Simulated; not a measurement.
# Si2Cu2Sr3, r2SCANh: a self-consistent calculation at fixed positions

Program: an electronic-structure code (development build), plane waves with its own PAW datasets. The cell is a known structure type with other elements put in, then strained and with its atoms displaced. It was generated, and needn't be a real material.

## Input

Lengths are in Å, energies in eV and positions fractional. Keys for the starting density, mixing and convergence are left out.

```yaml
crystal:
  lattice:
    - [-0.046188, -0.028965, 4.764032]
    - [4.045352, 0.040534, -0.038961]
    - [2.140337, 9.535828, -2.458499]
  atoms:
    - { symbol: Si, position: [0.359097, 0.687608, 0.698987] }
    - { symbol: Si, position: [0.632481, 0.318053, 0.27406] }
    - { symbol: Cu, position: [0.416354, 0.048186, 0.868051] }
    - { symbol: Cu, position: [0.550863, 0.955309, 0.126002] }
    - { symbol: Sr, position: [0.997796, 0.513008, 0.985216] }
    - { symbol: Sr, position: [0.16942, 0.821262, 0.373988] }
    - { symbol: Sr, position: [0.828563, 0.162031, 0.626201] }
kpoints:
  mp_grid: { grid: [2, 3, 1], shift: [0, 0, 0] }
magnetization:
  spin_polarized: false
scf:
  occupations: { method: fermi_dirac }
hamiltonian:
  pseudopotentials: { kind: paw }
  xc: r2scanh
basis:
  ecutwfc: 500
```

## Result

The hybrid ran on the mesh above. Its free energy and density were then corrected to a 4×5×2 mesh, by adding the change that an r2SCAN run showed between the two meshes.

- Free energy: -25205.0514 eV per cell, -3600.7216 eV per atom (its zero depends on the PAW datasets)
- Valence electrons: 76
- k-points at the start of the run: 4
- Spin: not polarised

Electrons near each atom are the smooth valence density's integral over a sphere (radii in Å: Si 1.40, Cu 1.40, Sr 1.40). The spheres may overlap, only waves up to 11 Å⁻¹ are summed, and the values aren't ionic charges.

| Atom | Electrons |
|---|---|
| Si 1 | 3.20 |
| Si 2 | 3.22 |
| Cu 3 | 18.47 |
| Cu 4 | 18.54 |
| Sr 5 | 7.97 |
| Sr 6 | 8.05 |
| Sr 7 | 8.07 |

Long-wave Fourier components of the smooth valence density, as its integral over the cell times exp(-iG·r), in electrons:

| h k l | d, Å | Re | Im |
|---|---|---|---|
| 0 0 1 | 9.499 | 20.1 | 1.17 |
| 0 0 2 | 4.750 | 0.36 | 0.42 |
| 1 0 -1 | 4.633 | -23.4 | -2.97 |
| 1 0 0 | 4.607 | -20.6 | -3.16 |
| 0 1 1 | 3.972 | 22.1 | 0.09 |
| 0 1 0 | 3.940 | 29.1 | 0.48 |
| 1 0 -2 | 3.828 | -12.9 | -2.36 |
| 1 0 1 | 3.785 | -12.7 | -0.41 |
| 0 1 2 | 3.439 | -4.93 | -0.47 |
| 0 1 -1 | 3.378 | 1.64 | -0.34 |
| 0 0 3 | 3.166 | -8.96 | 0.55 |
| 1 -1 -1 | 3.112 | -22.5 | -3.37 |
| 1 1 0 | 3.054 | -22.2 | -1.84 |
| 1 0 -3 | 2.988 | 25.7 | -0.61 |

This state isn't known to be the ground state.
